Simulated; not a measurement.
# O6CdTi, PBE: a self-consistent calculation at fixed positions

Program: an electronic-structure code (development build), plane waves with its own PAW datasets. The cell is a known structure type with other elements put in, at an estimated volume. It was generated, and needn't be a real material.

## Input

Lengths are in Å, energies in eV and positions fractional. Keys for the starting density, mixing and convergence are left out.

```yaml
crystal:
  lattice:
    - [5.060065, 0.0, 0.0]
    - [-2.530032, 4.382148, 0.0]
    - [-2.530032, 1.460716, 4.465318]
  atoms:
    - { symbol: O, position: [0.385, 0.96, 0.21] }
    - { symbol: O, position: [0.04, 0.215, 0.21] }
    - { symbol: O, position: [0.785, 0.615, 0.21] }
    - { symbol: O, position: [0.615, 0.04, 0.79] }
    - { symbol: O, position: [0.96, 0.785, 0.79] }
    - { symbol: O, position: [0.215, 0.385, 0.79] }
    - { symbol: Cd, position: [0.0, 0.0, 0.0] }
    - { symbol: Ti, position: [0.5, 0.5, 0.5] }
kpoints:
  mp_grid: { grid: [4, 4, 4], shift: [0.0, 0.0, 0.5] }
magnetization:
  spin_polarized: false
scf:
  occupations: { method: methfessel_paxton, width: 0.0401 }
  lower_state_search: "off"
hamiltonian:
  pseudopotentials: { kind: paw }
  xc: pbe
basis:
  ecutwfc: 420
```

## Result

- Free energy: -14139.0166 eV per cell, -1767.3771 eV per atom (its zero depends on the PAW datasets)
- Energy extrapolated to zero smearing: -14139.0160 eV per cell
- Valence electrons: 68
- k-points at the start of the run: 12
- Spin: not polarised

Electrons near each atom are the smooth valence density's integral over a sphere (radii in Å: O 0.95, Cd 1.40, Ti 1.40). The spheres may overlap, only waves up to 11 Å⁻¹ are summed, and the values aren't ionic charges.

| Atom | Electrons |
|---|---|
| O 1 | 5.55 |
| O 2 | 5.55 |
| O 3 | 5.55 |
| O 4 | 5.55 |
| O 5 | 5.55 |
| O 6 | 5.55 |
| Cd 7 | 21.68 |
| Ti 8 | 10.29 |

Long-wave Fourier components of the smooth valence density, as its integral over the cell times exp(-iG·r), in electrons:

| h k l | d, Å | Re | Im |
|---|---|---|---|
| 0 0 1 | 4.465 | 15.0 | 0.00 |
| 1 0 0 | 4.165 | 11.5 | 0.00 |
| 0 1 0 | 4.165 | 11.5 | 0.00 |
| 1 -1 -1 | 4.165 | 11.5 | 0.00 |
| 0 1 1 | 3.667 | 23.1 | 0.00 |
| 1 0 -1 | 3.667 | 23.1 | 0.00 |
| 1 -1 0 | 3.667 | 23.1 | 0.00 |
| 0 1 -1 | 2.661 | 19.8 | 0.00 |
| 1 0 1 | 2.661 | 19.8 | 0.00 |
| 1 -1 -2 | 2.661 | 19.8 | 0.00 |
| 2 -1 -1 | 2.530 | 6.97 | 0.00 |
| 1 1 0 | 2.530 | 6.97 | 0.00 |
| 1 -2 -1 | 2.530 | 6.97 | 0.00 |
| 0 1 2 | 2.286 | 2.05 | 0.00 |

This state isn't known to be the ground state.
